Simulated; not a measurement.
# Mg4Br8, PBE: a self-consistent calculation at fixed positions

Program: an electronic-structure code (development build), plane waves with its own PAW datasets. The cell is strained, with displaced atoms. It was generated, and needn't be a real material.

## Input

Lengths are in Å, energies in eV and positions fractional. Keys for the starting density, mixing and convergence are left out.

```yaml
crystal:
  lattice:
    - [5.862625, 3.418503, 0.085677]
    - [-3.75629, 6.573516, -0.072984]
    - [0.100365, -0.011288, 6.505583]
  atoms:
    - { symbol: Mg, position: [0.975532, 0.955195, 0.047903] }
    - { symbol: Mg, position: [0.01629, 0.476777, 0.964484] }
    - { symbol: Mg, position: [0.477145, 0.233259, 0.993511] }
    - { symbol: Mg, position: [0.532303, 0.716564, 0.967786] }
    - { symbol: Br, position: [0.192413, 0.232386, 0.253491] }
    - { symbol: Br, position: [0.200504, 0.760482, 0.252249] }
    - { symbol: Br, position: [0.635503, 0.97319, 0.237051] }
    - { symbol: Br, position: [0.627687, 0.465087, 0.21322] }
    - { symbol: Br, position: [0.325466, 0.026506, 0.743967] }
    - { symbol: Br, position: [0.327898, 0.463071, 0.728644] }
    - { symbol: Br, position: [0.813803, 0.248619, 0.762498] }
    - { symbol: Br, position: [0.820987, 0.746014, 0.778506] }
kpoints:
  mp_grid: { grid: [3, 3, 3], shift: [0.5, 0.0, 0.5] }
magnetization:
  spin_polarized: false
scf:
  occupations: { method: fermi_dirac }
  lower_state_search: "off"
hamiltonian:
  pseudopotentials: { kind: paw }
  xc: pbe
basis:
  ecutwfc: 420
```

## Result

- Free energy: -29976.8611 eV per cell, -2498.0718 eV per atom (its zero depends on the PAW datasets)
- Energy extrapolated to zero smearing: -29976.8611 eV per cell
- Valence electrons: 96
- k-points at the start of the run: 14
- Spin: not polarised

Electrons near each atom are the smooth valence density's integral over a sphere (radii in Å: Mg 1.40, Br 1.40). The spheres may overlap, only waves up to 11 Å⁻¹ are summed, and the values aren't ionic charges.

| Atom | Electrons |
|---|---|
| Mg 1 | 8.84 |
| Mg 2 | 8.78 |
| Mg 3 | 9.11 |
| Mg 4 | 9.00 |
| Br 5 | 6.11 |
| Br 6 | 6.09 |
| Br 7 | 6.14 |
| Br 8 | 6.16 |
| Br 9 | 6.12 |
| Br 10 | 6.13 |
| Br 11 | 6.12 |
| Br 12 | 6.20 |

Long-wave Fourier components of the smooth valence density, as its integral over the cell times exp(-iG·r), in electrons:

| h k l | d, Å | Re | Im |
|---|---|---|---|
| 0 1 0 | 7.570 | -0.04 | -1.77 |
| 1 0 0 | 6.785 | -4.69 | -1.26 |
| 0 0 1 | 6.503 | 36.9 | 1.46 |
| 1 1 0 | 5.075 | -3.77 | 3.17 |
| 1 -1 0 | 5.030 | 5.75 | -1.70 |
| 0 1 -1 | 4.980 | -3.13 | 6.76 |
| 0 1 1 | 4.887 | 0.10 | -4.27 |
| 1 0 1 | 4.755 | -2.68 | 4.23 |
| 1 0 -1 | 4.637 | 1.41 | 3.80 |
| 1 -1 1 | 4.040 | 2.68 | -3.20 |
| 1 1 1 | 4.013 | -1.49 | -3.59 |
| 1 1 -1 | 3.989 | -3.73 | 8.02 |
| 1 -1 -1 | 3.920 | 4.96 | 1.27 |
| 0 2 0 | 3.785 | -1.82 | 4.52 |

This state isn't known to be the ground state.
